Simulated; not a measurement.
# Ni2Bi4S8Cs2, r2SCAN +U: a self-consistent calculation at fixed positions

Program: an electronic-structure code (development build), plane waves with its own PAW datasets. The cell is a known structure type with other elements put in, then strained and with its atoms displaced. It was generated, and needn't be a real material.

## Input

Lengths are in Å, energies in eV and positions fractional. Keys for the starting density, mixing and convergence are left out.

```yaml
crystal:
  lattice:
    - [4.037722, 0.00862, -0.010073]
    - [2.004125, -6.940403, 0.014683]
    - [0.035663, 0.040839, -14.321648]
  atoms:
    - { symbol: Ni, position: [0.146933, 0.718246, 0.526201] }
    - { symbol: Ni, position: [0.869777, 0.305334, 0.018502] }
    - { symbol: Bi, position: [0.394217, 0.213695, 0.820457] }
    - { symbol: Bi, position: [0.622774, 0.76598, 0.316434] }
    - { symbol: S, position: [0.229107, 0.484552, 0.372298] }
    - { symbol: S, position: [0.7062, 0.525596, 0.867745] }
    - { symbol: S, position: [0.300193, 0.458639, 0.63647] }
    - { symbol: S, position: [0.753755, 0.530845, 0.137082] }
    - { symbol: Bi, position: [0.65859, 0.686515, 0.712321] }
    - { symbol: Bi, position: [0.334365, 0.295905, 0.215611] }
    - { symbol: S, position: [0.037583, 0.981411, 0.77808] }
    - { symbol: S, position: [0.03497, 0.019042, 0.274795] }
    - { symbol: Cs, position: [0.086214, 0.768163, 0.990421] }
    - { symbol: Cs, position: [0.898208, 0.240037, 0.497872] }
    - { symbol: S, position: [0.456829, 0.109844, 0.993592] }
    - { symbol: S, position: [0.546769, 0.870069, 0.499658] }
kpoints:
  mp_grid: { grid: [5, 3, 2], shift: [0.0, 0.5, 0.0] }
magnetization:
  spin_polarized: false
scf:
  occupations: { method: cold, width: 0.0414 }
  lower_state_search: "off"
hamiltonian:
  pseudopotentials: { kind: paw }
  xc: r2scan
  hubbard:
    projectors: all-electron-ortho-atomic
    sites: [{ species: Ni, l: d, u_eff: 3.74 }]
basis:
  ecutwfc: 500
```

## Result

- Free energy: -79956.9595 eV per cell, -4997.3100 eV per atom (its zero depends on the PAW datasets)
- Energy extrapolated to zero smearing: -79956.9592 eV per cell
- Valence electrons: 162
- k-points at the start of the run: 16
- Spin: not polarised

Electrons near each atom are the smooth valence density's integral over a sphere (radii in Å: Ni 1.38, Bi 1.40, S 1.32, Cs 1.40). The spheres may overlap, only waves up to 11 Å⁻¹ are summed, and the values aren't ionic charges.

| Atom | Electrons |
|---|---|
| Ni 1 | 17.57 |
| Ni 2 | 17.41 |
| Bi 3 | 12.67 |
| Bi 4 | 12.62 |
| S 5 | 5.32 |
| S 6 | 5.37 |
| S 7 | 5.31 |
| S 8 | 5.32 |
| Bi 9 | 12.66 |
| Bi 10 | 12.64 |
| S 11 | 5.34 |
| S 12 | 5.33 |
| Cs 13 | 6.77 |
| Cs 14 | 6.75 |
| S 15 | 5.34 |
| S 16 | 5.36 |

Eigenvalues of the Hubbard occupation matrices (for one spin):

- Ni 1 3d: 0.79 0.84 0.93 0.97 0.98
- Ni 2 3d: 0.60 0.95 0.96 0.98 0.98

Long-wave Fourier components of the smooth valence density, as its integral over the cell times exp(-iG·r), in electrons:

| h k l | d, Å | Re | Im |
|---|---|---|---|
| 0 0 1 | 14.321 | 0.12 | 1.34 |
| 0 0 2 | 7.161 | 5.15 | 3.92 |
| 0 1 0 | 6.945 | -14.9 | 0.93 |
| 0 1 -1 | 6.263 | 5.47 | -38.6 |
| 0 1 1 | 6.235 | -6.17 | -37.7 |
| 0 1 -2 | 4.999 | -3.97 | -10.9 |
| 0 1 2 | 4.971 | -1.75 | 12.1 |
| 0 0 3 | 4.774 | 0.54 | 4.55 |
| 0 1 -3 | 3.944 | -1.00 | 3.69 |
| 0 1 3 | 3.924 | -6.22 | 6.75 |
| 1 0 0 | 3.882 | 0.59 | -1.68 |
| 1 1 0 | 3.873 | -5.03 | -5.13 |
| 1 0 1 | 3.752 | 0.31 | 13.7 |
| 1 1 1 | 3.741 | -4.69 | -11.5 |

A later search on this cell and these settings reached a state 3.6 meV per atom lower, so the state above isn't the ground state.
